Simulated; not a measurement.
# Bi, r2SCAN: a self-consistent calculation at fixed positions

Program: an electronic-structure code (development build), plane waves with its own PAW datasets. The system is an isolated atom, molecule or cluster in a periodic box.

## Input

Lengths are in Å, energies in eV and positions fractional. Keys for the starting density, mixing and convergence are left out.

```yaml
crystal:
  lattice:
    - [9.094195, 0.0, 0.0]
    - [0.0, 8.516504, 0.0]
    - [0.0, 0.0, 8.565918]
  atoms:
    - { symbol: Bi, position: [0.5, 0.5, 0.5], spin: 1.6 }
kpoints:
  mp_grid: { grid: [1, 1, 1], shift: [0.0, 0.0, 0.0] }
magnetization:
  spin_polarized: true
scf:
  occupations: { method: fermi_dirac }
  lower_state_search: "off"
hamiltonian:
  pseudopotentials: { kind: paw }
  xc: r2scan
basis:
  ecutwfc: 500
```

## Result

- Free energy: -12408.7599 eV per cell, -12408.7599 eV per atom (its zero depends on the PAW datasets)
- Valence electrons: 15
- Spin: collinear
- Total spin moment of the cell: about 3.0 μB

Electrons near each atom are the smooth valence density's integral over a sphere (radii in Å: Bi 1.40). The spheres may overlap, only waves up to 11 Å⁻¹ are summed, and the values aren't ionic charges. The spin moments are the program's own, from other spheres that don't overlap.

| Atom | Electrons | Spin moment, μB |
|---|---|---|
| Bi 1 | 12.68 | 2.99 |

Long-wave Fourier components of the smooth valence density, as its integral over the cell times exp(-iG·r), in electrons:

| h k l | d, Å | Re | Im |
|---|---|---|---|
| 1 0 0 | 9.094 | -13.8 | 0.00 |
| 0 0 1 | 8.566 | -13.6 | 0.00 |
| 0 1 0 | 8.517 | -13.6 | 0.00 |
| 1 0 1 | 6.235 | 12.6 | 0.00 |
| 1 0 -1 | 6.235 | 12.6 | 0.00 |
| 1 1 0 | 6.216 | 12.6 | 0.00 |
| 1 -1 0 | 6.216 | 12.6 | 0.00 |
| 0 1 1 | 6.040 | 12.5 | 0.00 |
| 0 1 -1 | 6.040 | 12.5 | 0.00 |
| 1 1 1 | 5.031 | -11.6 | 0.00 |
| 1 1 -1 | 5.031 | -11.6 | 0.00 |
| 1 -1 1 | 5.031 | -11.6 | 0.00 |
| 1 -1 -1 | 5.031 | -11.6 | 0.00 |
| 2 0 0 | 4.547 | 11.0 | 0.00 |

This state isn't known to be the ground state.
